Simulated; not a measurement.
# Si4Ir4La4, a composed functional: a self-consistent calculation at fixed positions

Program: an electronic-structure code (development build), plane waves with its own PAW datasets. The cell is a slab in vacuum. It was generated, and needn't be a real material.

## Input

Lengths are in Å, energies in eV and positions fractional. Keys for the starting density, mixing and convergence are left out.

```yaml
crystal:
  lattice:
    - [7.642031, 0.0, 0.0]
    - [0.025177, 6.923373, 0.0]
    - [0.0, 0.0, 14.320288]
  atoms:
    - { symbol: Si, position: [0.387044, 0.276504, 0.234183] }
    - { symbol: Si, position: [0.89852, 0.214464, 0.070842] }
    - { symbol: Si, position: [0.097759, 0.779519, 0.226065] }
    - { symbol: Si, position: [0.617709, 0.728671, 0.075728] }
    - { symbol: Ir, position: [0.076194, 0.162118, 0.230992] }
    - { symbol: Ir, position: [0.57076, 0.350542, 0.078688] }
    - { symbol: Ir, position: [0.454181, 0.647942, 0.222415] }
    - { symbol: Ir, position: [0.935317, 0.831099, 0.066456] }
    - { symbol: La, position: [0.671655, 0.002083, 0.217795] }
    - { symbol: La, position: [0.182636, 0.492375, 0.073312] }
    - { symbol: La, position: [0.822412, 0.49178, 0.234394] }
    - { symbol: La, position: [0.307631, 0.995321, 0.066958] }
kpoints:
  mp_grid: { grid: [3, 3, 1], shift: [0.5, 0.5, 0.0] }
magnetization:
  spin_polarized: false
scf:
  occupations: { method: fermi_dirac }
  lower_state_search: "off"
hamiltonian:
  pseudopotentials: { kind: paw }
  xc: { exchange: r2scan, correlation: pbesol }
basis:
  ecutwfc: 500
```

## Result

- Free energy: -75510.8170 eV per cell, -6292.5681 eV per atom (its zero depends on the PAW datasets)
- Energy extrapolated to zero smearing: -75510.6724 eV per cell
- Valence electrons: 128
- k-points at the start of the run: 5
- Spin: not polarised

Electrons near each atom are the smooth valence density's integral over a sphere (radii in Å: Si 1.40, Ir 1.40, La 1.40). The spheres may overlap, only waves up to 11 Å⁻¹ are summed, and the values aren't ionic charges.

| Atom | Electrons |
|---|---|
| Si 1 | 3.31 |
| Si 2 | 3.23 |
| Si 3 | 3.22 |
| Si 4 | 3.42 |
| Ir 5 | 15.89 |
| Ir 6 | 15.86 |
| Ir 7 | 15.91 |
| Ir 8 | 15.91 |
| La 9 | 8.32 |
| La 10 | 8.29 |
| La 11 | 8.29 |
| La 12 | 8.24 |

Long-wave Fourier components of the smooth valence density, as its integral over the cell times exp(-iG·r), in electrons:

| h k l | d, Å | Re | Im |
|---|---|---|---|
| 0 0 1 | 14.320 | 64.3 | -87.8 |
| 1 0 0 | 7.642 | -0.24 | 0.83 |
| 0 0 2 | 7.160 | -18.7 | -59.3 |
| 0 1 0 | 6.923 | -2.34 | -0.44 |
| 1 0 1 | 6.742 | 0.45 | 2.65 |
| 1 0 -1 | 6.742 | -0.22 | -0.42 |
| 0 1 1 | 6.233 | -2.27 | 4.28 |
| 0 1 -1 | 6.233 | 1.32 | -0.72 |
| 1 0 2 | 5.225 | 4.01 | 3.78 |
| 1 0 -2 | 5.225 | 0.98 | -1.50 |
| 1 1 0 | 5.140 | 15.3 | -2.17 |
| 1 -1 0 | 5.122 | 20.1 | -1.87 |
| 0 1 2 | 4.977 | 2.52 | 4.98 |
| 0 1 -2 | 4.977 | 1.09 | 1.69 |

This state isn't known to be the ground state.
